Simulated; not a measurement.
# Cl3Al, PBE: a self-consistent calculation at fixed positions

Program: an electronic-structure code (development build), plane waves with its own PAW datasets. The cell is strained, with displaced atoms. It was generated, and needn't be a real material.

## Input

Lengths are in Å, energies in eV and positions fractional. Keys for the starting density, mixing and convergence are left out.

```yaml
crystal:
  lattice:
    - [3.446852, 0.086911, -0.019576]
    - [-1.648159, 3.029906, 0.009761]
    - [-0.047939, -7.7e-05, 8.654261]
  atoms:
    - { symbol: Cl, position: [0.967395, 0.988518, 0.008812] }
    - { symbol: Cl, position: [0.384384, 0.670639, 0.327595] }
    - { symbol: Cl, position: [0.676965, 0.333394, 0.671805] }
    - { symbol: Al, position: [0.032817, 0.02307, 0.475814] }
kpoints:
  mp_grid: { grid: [6, 6, 2], shift: [0.0, 0.5, 0.5] }
magnetization:
  spin_polarized: false
scf:
  occupations: { method: cold, width: 0.0393 }
  lower_state_search: "off"
hamiltonian:
  pseudopotentials: { kind: paw }
  xc: pbe
basis:
  ecutwfc: 420
```

## Result

- Free energy: -3777.9059 eV per cell, -944.4765 eV per atom (its zero depends on the PAW datasets)
- Energy extrapolated to zero smearing: -3777.9058 eV per cell
- Valence electrons: 24
- k-points at the start of the run: 36
- Spin: not polarised

Electrons near each atom are the smooth valence density's integral over a sphere (radii in Å: Cl 1.28, Al 1.40). The spheres may overlap, only waves up to 11 Å⁻¹ are summed, and the values aren't ionic charges.

| Atom | Electrons |
|---|---|
| Cl 1 | 6.00 |
| Cl 2 | 6.24 |
| Cl 3 | 6.12 |
| Al 4 | 1.99 |

Long-wave Fourier components of the smooth valence density, as the integral over the cell of the density times exp(-iG·r), in electrons:

| h k l | d, Å | Re | Im |
|---|---|---|---|
| 0 0 1 | 8.654 | -1.69 | -0.66 |
| 0 0 2 | 4.327 | 0.84 | -0.33 |
| 0 1 0 | 3.071 | 0.55 | 0.24 |
| 1 0 0 | 3.069 | -0.29 | 1.47 |
| 1 -1 0 | 2.942 | 1.13 | 0.92 |
| 1 0 -1 | 2.902 | 9.25 | -0.28 |
| 0 1 1 | 2.894 | 9.50 | -0.02 |
| 0 1 -1 | 2.893 | -0.54 | 0.57 |
| 0 0 3 | 2.885 | 9.33 | -0.68 |
| 1 0 1 | 2.884 | 0.31 | 0.99 |
| 1 -1 -1 | 2.794 | -0.95 | 1.33 |
| 1 -1 1 | 2.777 | 8.82 | -0.89 |
| 1 0 -2 | 2.515 | 0.71 | 1.10 |
| 0 1 2 | 2.505 | 0.14 | -0.09 |

This state isn't known to be the ground state.
